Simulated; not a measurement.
# Au4La3Ga2, r2SCAN: a self-consistent calculation at fixed positions

Program: an electronic-structure code (development build), plane waves with its own PAW datasets. The cell is a known structure type with other elements put in, at an estimated volume. It was generated, and needn't be a real material.

## Input

Lengths are in Å, energies in eV and positions fractional. Keys for the starting density, mixing and convergence are left out.

```yaml
crystal:
  lattice:
    - [-10.833213, 0.0, 0.0]
    - [0.0, 0.0, 4.4554]
    - [-0.713602, 4.348196, 2.2277]
  atoms:
    - { symbol: Au, position: [0.9144, 0.3599, 0.2802] }
    - { symbol: Au, position: [0.0856, 0.6401, 0.7198] }
    - { symbol: La, position: [0.6239, 0.379, 0.242] }
    - { symbol: La, position: [0.3761, 0.621, 0.758] }
    - { symbol: Ga, position: [0.3213, 0.214, 0.572] }
    - { symbol: Ga, position: [0.6787, 0.786, 0.428] }
    - { symbol: La, position: [0.0, 0.0, 0.0] }
    - { symbol: Au, position: [0.7395, 0.0843, 0.8314] }
    - { symbol: Au, position: [0.2605, 0.9157, 0.1686] }
kpoints:
  mp_grid: { grid: [2, 5, 4], shift: [0.5, 0.0, 0.5] }
magnetization:
  spin_polarized: false
scf:
  occupations: { method: fermi_dirac, width: 0.0179 }
  lower_state_search: "off"
hamiltonian:
  pseudopotentials: { kind: paw }
  xc: r2scan
basis:
  ecutwfc: 500
```

## Result

- Free energy: -79027.5827 eV per cell, -8780.8425 eV per atom (its zero depends on the PAW datasets)
- Energy extrapolated to zero smearing: -79027.5802 eV per cell
- Valence electrons: 135
- k-points at the start of the run: 20
- Spin: not polarised

Electrons near each atom are the smooth valence density's integral over a sphere (radii in Å: Au 1.40, La 1.40, Ga 1.40). The spheres may overlap, only waves up to 11 Å⁻¹ are summed, and the values aren't ionic charges.

| Atom | Electrons |
|---|---|
| Au 1 | 18.06 |
| Au 2 | 18.06 |
| La 3 | 8.51 |
| La 4 | 8.51 |
| Ga 5 | 12.45 |
| Ga 6 | 12.45 |
| La 7 | 8.55 |
| Au 8 | 17.97 |
| Au 9 | 17.97 |

Long-wave Fourier components of the smooth valence density, as its integral over the cell times exp(-iG·r), in electrons:

| h k l | d, Å | Re | Im |
|---|---|---|---|
| 1 0 0 | 10.690 | 13.8 | 0.00 |
| 2 0 0 | 5.345 | -23.2 | 0.00 |
| 0 0 1 | 4.348 | -3.23 | 0.00 |
| 1 0 1 | 4.277 | 15.2 | 0.00 |
| 0 1 0 | 3.965 | 8.51 | 0.00 |
| 0 1 1 | 3.965 | 8.51 | 0.00 |
| 1 0 -1 | 3.818 | 2.20 | 0.00 |
| 1 1 1 | 3.811 | -20.2 | 0.00 |
| 1 -1 0 | 3.811 | -20.2 | 0.00 |
| 2 0 1 | 3.677 | 9.91 | 0.00 |
| 1 1 0 | 3.631 | 4.11 | 0.00 |
| 1 -1 -1 | 3.631 | 4.11 | 0.00 |
| 3 0 0 | 3.563 | 36.1 | 0.00 |
| 2 1 1 | 3.304 | -51.2 | 0.00 |

This state isn't known to be the ground state.
